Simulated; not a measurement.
# Os2Ga4, PBEsol with spin-orbit coupling: a self-consistent calculation at fixed positions

Program: an electronic-structure code (development build), plane waves with its own PAW datasets. The cell is strained, with displaced atoms. It was generated, and needn't be a real material.

## Input

Lengths are in Å, energies in eV and positions fractional. Keys for the starting density, mixing and convergence are left out.

```yaml
crystal:
  lattice:
    - [-0.01785, 4.908956, -0.005808]
    - [-0.008466, -2.459836, 4.489623]
    - [4.298831, 2.438959, -0.019291]
  atoms:
    - { symbol: Os, position: [0.003168, 0.007958, 0.007992] }
    - { symbol: Os, position: [0.271521, 0.464691, 0.507596] }
    - { symbol: Ga, position: [0.630381, 0.985997, 0.644994] }
    - { symbol: Ga, position: [0.321293, 0.032335, 0.357304] }
    - { symbol: Ga, position: [0.537037, 0.432805, 0.857362] }
    - { symbol: Ga, position: [0.875419, 0.481725, 0.218664] }
kpoints:
  mp_grid: { grid: [5, 4, 4], shift: [0.5, 0.5, 0.5] }
magnetization:
  noncollinear: true
  spin_orbit: true
scf:
  occupations: { method: fermi_dirac }
hamiltonian:
  pseudopotentials: { kind: paw_fr }
  xc: pbesol
basis:
  ecutwfc: 420
```

## Result

- Free energy: -37531.4257 eV per cell, -6255.2376 eV per atom (its zero depends on the PAW datasets)
- Energy extrapolated to zero smearing: -37531.4147 eV per cell
- Valence electrons: 84
- k-points at the start of the run: 40
- Spin: spinor wavefunctions, with every site's spin moment under 0.01 μB

Electrons near each atom are the smooth valence density's integral over a sphere (radii in Å: Os 1.40, Ga 1.40). The spheres may overlap, only waves up to 11 Å⁻¹ are summed, and the values aren't ionic charges.

| Atom | Electrons |
|---|---|
| Os 1 | 14.74 |
| Os 2 | 14.91 |
| Ga 3 | 12.26 |
| Ga 4 | 12.49 |
| Ga 5 | 12.34 |
| Ga 6 | 12.22 |

Long-wave Fourier components of the smooth valence density, as its integral over the cell times exp(-iG·r), in electrons:

| h k l | d, Å | Re | Im |
|---|---|---|---|
| 0 1 0 | 4.487 | 1.04 | -10.2 |
| 0 0 1 | 4.308 | -4.43 | -2.06 |
| 1 0 0 | 3.865 | -4.43 | -3.59 |
| 1 -1 0 | 3.859 | 6.54 | -3.55 |
| 1 -1 1 | 3.851 | 0.19 | -3.24 |
| 1 0 1 | 3.834 | 7.61 | -2.64 |
| 0 1 -1 | 3.119 | 0.43 | -2.03 |
| 0 1 1 | 3.095 | 0.07 | 1.41 |
| 2 -1 1 | 2.454 | -0.13 | 8.21 |
| 1 1 0 | 2.453 | -1.50 | 0.76 |
| 1 -2 1 | 2.453 | 0.19 | -0.80 |
| 1 -2 0 | 2.449 | 1.47 | 4.71 |
| 1 1 1 | 2.440 | 1.36 | 2.59 |
| 1 0 -1 | 2.400 | 15.3 | 23.3 |

This state isn't known to be the ground state.
